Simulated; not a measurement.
# SiH4, a composed functional: a self-consistent calculation at fixed positions

Program: an electronic-structure code (development build), plane waves with its own PAW datasets. The system is an isolated atom, molecule or cluster in a periodic box.

## Input

Lengths are in Å, energies in eV and positions fractional. Keys for the starting density, mixing and convergence are left out.

```yaml
crystal:
  lattice:
    - [11.832525, 0.0, 0.0]
    - [0.0, 12.319299, 0.0]
    - [0.0, 0.0, 12.288645]
  atoms:
    - { symbol: Si, position: [0.483742458, 0.486764324, 0.501924266] }
    - { symbol: H, position: [0.426677027, 0.409817678, 0.543440324] }
    - { symbol: H, position: [0.573322973, 0.498296073, 0.589160021] }
    - { symbol: H, position: [0.523284678, 0.478883551, 0.410839979] }
    - { symbol: H, position: [0.440765639, 0.590182322, 0.518652818] }
kpoints:
  mp_grid: { grid: [1, 1, 1], shift: [0.0, 0.0, 0.0] }
magnetization:
  spin_polarized: false
scf:
  occupations: { method: fermi_dirac }
  lower_state_search: "off"
hamiltonian:
  pseudopotentials: { kind: paw }
  xc: { exchange: r2scan, correlation: pbesol }
basis:
  ecutwfc: 500
```

## Result

- Free energy: -704.3413 eV per cell, -140.8683 eV per atom (its zero depends on the PAW datasets)
- Energy extrapolated to zero smearing: -704.3413 eV per cell
- Valence electrons: 8
- k-points at the start of the run: 1
- Spin: not polarised

Electrons near each atom are the smooth valence density's integral over a sphere (radii in Å: Si 1.40, H 0.66). The spheres may overlap, only waves up to 11 Å⁻¹ are summed, and the values aren't ionic charges.

| Atom | Electrons |
|---|---|
| Si 1 | 4.63 |
| H 2 | 0.88 |
| H 3 | 0.72 |
| H 4 | 0.92 |
| H 5 | 0.80 |

Long-wave Fourier components of the smooth valence density, as its integral over the cell times exp(-iG·r), in electrons:

| h k l | d, Å | Re | Im |
|---|---|---|---|
| 0 1 0 | 12.319 | -7.30 | -0.41 |
| 0 0 1 | 12.289 | -7.28 | 0.49 |
| 1 0 0 | 11.832 | -7.29 | -0.55 |
| 0 1 1 | 8.700 | 6.65 | -0.07 |
| 0 1 -1 | 8.700 | 6.60 | 0.77 |
| 1 1 0 | 8.534 | 6.62 | 0.76 |
| 1 -1 0 | 8.534 | 6.70 | 0.02 |
| 1 0 1 | 8.524 | 6.63 | 0.22 |
| 1 0 -1 | 8.524 | 6.63 | 0.98 |
| 1 1 1 | 7.009 | -6.00 | -0.49 |
| 1 1 -1 | 7.009 | -6.02 | -1.02 |
| 1 -1 1 | 7.009 | -6.04 | 0.23 |
| 1 -1 -1 | 7.009 | -6.11 | -0.50 |
| 0 2 0 | 6.160 | 5.51 | 0.71 |

This state isn't known to be the ground state.
